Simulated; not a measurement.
# Ir4Ho4, PBE: a self-consistent calculation at fixed positions

Program: an electronic-structure code (development build), plane waves with its own PAW datasets. The cell is disordered. It was generated, and needn't be a real material.

## Input

Lengths are in Å, energies in eV and positions fractional. Keys for the starting density, mixing and convergence are left out.

```yaml
crystal:
  lattice:
    - [5.34594, -0.173099, -0.199238]
    - [0.847036, 5.118082, 1.505472]
    - [-0.763625, 0.622643, 6.214857]
  atoms:
    - { symbol: Ir, position: [0.75527, 0.160095, 0.955061] }
    - { symbol: Ir, position: [0.41151, 0.957813, 0.132517] }
    - { symbol: Ir, position: [0.564365, 0.05331, 0.621537] }
    - { symbol: Ir, position: [0.077961, 0.979762, 0.430429] }
    - { symbol: Ho, position: [0.749063, 0.615256, 0.534783] }
    - { symbol: Ho, position: [0.233709, 0.510509, 0.369639] }
    - { symbol: Ho, position: [0.258838, 0.490263, 0.860696] }
    - { symbol: Ho, position: [0.757086, 0.630653, 0.02238] }
kpoints:
  mp_grid: { grid: [4, 4, 3], shift: [0.5, 0.5, 0.0] }
magnetization:
  spin_polarized: false
scf:
  occupations: { method: fermi_dirac }
  lower_state_search: "off"
hamiltonian:
  pseudopotentials: { kind: paw }
  xc: pbe
basis:
  ecutwfc: 420
```

## Result

- Free energy: -93007.4497 eV per cell, -11625.9312 eV per atom (its zero depends on the PAW datasets)
- Energy extrapolated to zero smearing: -93006.2713 eV per cell
- Valence electrons: 152
- k-points at the start of the run: 24
- Spin: not polarised

Electrons near each atom are the smooth valence density's integral over a sphere (radii in Å: Ir 1.40, Ho 1.40). The spheres may overlap, only waves up to 11 Å⁻¹ are summed, and the values aren't ionic charges.

| Atom | Electrons |
|---|---|
| Ir 1 | 16.13 |
| Ir 2 | 16.04 |
| Ir 3 | 16.01 |
| Ir 4 | 15.82 |
| Ho 5 | 19.35 |
| Ho 6 | 19.38 |
| Ho 7 | 19.21 |
| Ho 8 | 19.41 |

Long-wave Fourier components of the smooth valence density, as its integral over the cell times exp(-iG·r), in electrons:

| h k l | d, Å | Re | Im |
|---|---|---|---|
| 0 0 1 | 5.754 | -0.49 | -0.71 |
| 1 0 0 | 5.190 | -10.5 | 5.70 |
| 0 1 0 | 4.972 | -12.0 | 13.6 |
| 0 1 1 | 4.747 | 6.62 | -13.4 |
| 1 0 -1 | 4.351 | 5.75 | 17.5 |
| 1 1 0 | 3.979 | -18.6 | 10.7 |
| 1 -1 -1 | 3.505 | -5.96 | 11.5 |
| 1 1 1 | 3.501 | -14.9 | -3.32 |
| 1 0 1 | 3.496 | -22.1 | 3.26 |
| 1 -1 0 | 3.297 | -2.33 | 4.89 |
| 0 1 -1 | 3.212 | -11.4 | -0.60 |
| 1 1 -1 | 3.084 | 12.0 | 0.61 |
| 0 1 2 | 3.033 | 4.93 | -17.6 |
| 0 0 2 | 2.877 | 35.0 | 10.4 |

This state isn't known to be the ground state.
